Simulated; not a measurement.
# F12Ag2Pd2, r2SCAN: a self-consistent calculation at fixed positions

Program: an electronic-structure code (development build), plane waves with its own PAW datasets. The cell is strained, with displaced atoms. It was generated, and needn't be a real material.

## Input

Lengths are in Å, energies in eV and positions fractional. Keys for the starting density, mixing and convergence are left out.

```yaml
crystal:
  lattice:
    - [2.383395, 4.41394, -0.001542]
    - [-4.892905, -0.039389, -0.021014]
    - [-2.17719, -1.329872, 9.553635]
  atoms:
    - { symbol: F, position: [0.351466, 0.961045, 0.121561] }
    - { symbol: F, position: [0.655643, 0.044672, 0.856855] }
    - { symbol: F, position: [0.023668, 0.448218, 0.353157] }
    - { symbol: F, position: [0.948513, 0.508365, 0.6401] }
    - { symbol: Ag, position: [0.517183, 0.516529, 0.486844] }
    - { symbol: F, position: [0.687882, 0.856208, 0.343985] }
    - { symbol: F, position: [0.217203, 0.096741, 0.647468] }
    - { symbol: Ag, position: [0.013515, 0.992265, 0.014506] }
    - { symbol: F, position: [0.403123, 0.19422, 0.380985] }
    - { symbol: F, position: [0.618846, 0.837369, 0.649315] }
    - { symbol: F, position: [0.976498, 0.233294, 0.162126] }
    - { symbol: F, position: [0.044296, 0.739354, 0.874475] }
    - { symbol: F, position: [0.667881, 0.561575, 0.146661] }
    - { symbol: F, position: [0.353417, 0.469626, 0.857056] }
    - { symbol: Pd, position: [0.734584, 0.237379, 0.262543] }
    - { symbol: Pd, position: [0.286365, 0.805484, 0.749691] }
kpoints:
  mp_grid: { grid: [4, 4, 2], shift: [0.5, 0.0, 0.0] }
magnetization:
  spin_polarized: false
scf:
  occupations: { method: fermi_dirac, width: 0.0132 }
  lower_state_search: "off"
hamiltonian:
  pseudopotentials: { kind: paw }
  xc: r2scan
basis:
  ecutwfc: 500
```

## Result

- Free energy: -38876.8994 eV per cell, -2429.8062 eV per atom (its zero depends on the PAW datasets)
- Energy extrapolated to zero smearing: -38876.8964 eV per cell
- Valence electrons: 158
- k-points at the start of the run: 16
- Spin: not polarised

Electrons near each atom are the smooth valence density's integral over a sphere (radii in Å: F 0.96, Ag 1.40, Pd 1.40). The spheres may overlap, only waves up to 11 Å⁻¹ are summed, and the values aren't ionic charges.

| Atom | Electrons |
|---|---|
| F 1 | 6.77 |
| F 2 | 6.73 |
| F 3 | 7.17 |
| F 4 | 6.71 |
| Ag 5 | 18.26 |
| F 6 | 6.87 |
| F 7 | 6.86 |
| Ag 8 | 18.15 |
| F 9 | 6.75 |
| F 10 | 6.64 |
| F 11 | 6.83 |
| F 12 | 6.78 |
| F 13 | 6.73 |
| F 14 | 6.72 |
| Pd 15 | 19.84 |
| Pd 16 | 18.87 |

Long-wave Fourier components of the smooth valence density, as the integral over the cell of the density times exp(-iG·r), in electrons:

| h k l | d, Å | Re | Im |
|---|---|---|---|
| 0 0 1 | 9.559 | -0.79 | -2.92 |
| 0 0 2 | 4.780 | -13.7 | 2.38 |
| 1 0 0 | 4.352 | -5.18 | 1.87 |
| 0 1 0 | 4.251 | 8.33 | 1.61 |
| 1 -1 -1 | 4.195 | -1.80 | 0.77 |
| 1 0 -1 | 4.186 | -3.57 | -3.91 |
| 1 -1 0 | 4.122 | -0.85 | -1.45 |
| 0 1 1 | 4.084 | -4.68 | 8.30 |
| 1 0 1 | 3.769 | 56.0 | -5.84 |
| 0 1 -1 | 3.712 | 59.7 | -1.12 |
| 1 -1 -2 | 3.611 | 57.7 | -2.42 |
| 1 -1 1 | 3.476 | 0.72 | -5.83 |
| 1 0 -2 | 3.466 | 3.02 | 4.80 |
| 0 1 2 | 3.400 | -2.59 | -4.75 |

This state isn't known to be the ground state.
